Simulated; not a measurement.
# Ti6Si2C4, PBE: a self-consistent calculation at fixed positions

Program: an electronic-structure code (development build), plane waves with its own PAW datasets. The cell is strained, with displaced atoms. It was generated, and needn't be a real material.

## Input

Lengths are in Å, energies in eV and positions fractional. Keys for the starting density, mixing and convergence are left out.

```yaml
crystal:
  lattice:
    - [1.583802, 2.750494, 0.032456]
    - [-1.540039, 2.725227, -0.007872]
    - [0.232452, 0.081814, 18.043103]
  atoms:
    - { symbol: Ti, position: [0.94449, 0.066446, 0.998841] }
    - { symbol: Ti, position: [0.952024, 0.073179, 0.509812] }
    - { symbol: Ti, position: [0.635296, 0.727625, 0.14215] }
    - { symbol: Ti, position: [0.325229, 0.344875, 0.640863] }
    - { symbol: Ti, position: [0.692857, 0.659613, 0.361157] }
    - { symbol: Ti, position: [0.357596, 0.246718, 0.870179] }
    - { symbol: Si, position: [0.987792, 0.001325, 0.251404] }
    - { symbol: Si, position: [0.037197, 0.938711, 0.748344] }
    - { symbol: C, position: [0.324065, 0.306448, 0.06709] }
    - { symbol: C, position: [0.713812, 0.709924, 0.572664] }
    - { symbol: C, position: [0.293694, 0.344042, 0.426715] }
    - { symbol: C, position: [0.697141, 0.639374, 0.929312] }
kpoints:
  mp_grid: { grid: [7, 7, 1], shift: [0.0, 0.0, 0.0] }
magnetization:
  spin_polarized: false
scf:
  occupations: { method: fermi_dirac }
  lower_state_search: "off"
hamiltonian:
  pseudopotentials: { kind: paw }
  xc: pbe
basis:
  ecutwfc: 420
```

## Result

- Free energy: -17281.0305 eV per cell, -1440.0859 eV per atom (its zero depends on the PAW datasets)
- Energy extrapolated to zero smearing: -17280.9549 eV per cell
- Valence electrons: 96
- k-points at the start of the run: 25
- Spin: not polarised

Electrons near each atom are the smooth valence density's integral over a sphere (radii in Å: Ti 1.40, Si 1.40, C 1.06). The spheres may overlap, only waves up to 11 Å⁻¹ are summed, and the values aren't ionic charges.

| Atom | Electrons |
|---|---|
| Ti 1 | 11.48 |
| Ti 2 | 11.34 |
| Ti 3 | 11.06 |
| Ti 4 | 11.25 |
| Ti 5 | 11.18 |
| Ti 6 | 11.30 |
| Si 7 | 3.35 |
| Si 8 | 3.26 |
| C 9 | 3.82 |
| C 10 | 3.96 |
| C 11 | 3.76 |
| C 12 | 4.00 |

Long-wave Fourier components of the smooth valence density, as the integral over the cell of the density times exp(-iG·r), in electrons:

| h k l | d, Å | Re | Im |
|---|---|---|---|
| 0 0 1 | 18.038 | 0.46 | 0.37 |
| 0 0 2 | 9.019 | 17.7 | -0.82 |
| 0 0 3 | 6.013 | 1.79 | 3.87 |
| 0 0 4 | 4.510 | -15.0 | 1.19 |
| 0 0 5 | 3.608 | -0.94 | 3.87 |
| 0 0 6 | 3.006 | 16.8 | -4.38 |
| 1 1 0 | 2.737 | -8.05 | -1.48 |
| 1 0 0 | 2.731 | -2.45 | 4.50 |
| 1 0 1 | 2.711 | 10.8 | 0.05 |
| 1 1 1 | 2.710 | -14.0 | -0.46 |
| 1 1 -1 | 2.703 | 11.9 | -1.35 |
| 0 1 0 | 2.694 | 1.61 | -5.36 |
| 1 0 -1 | 2.690 | -16.5 | -0.68 |
| 0 1 -1 | 2.672 | -11.2 | -1.93 |

This state isn't known to be the ground state.
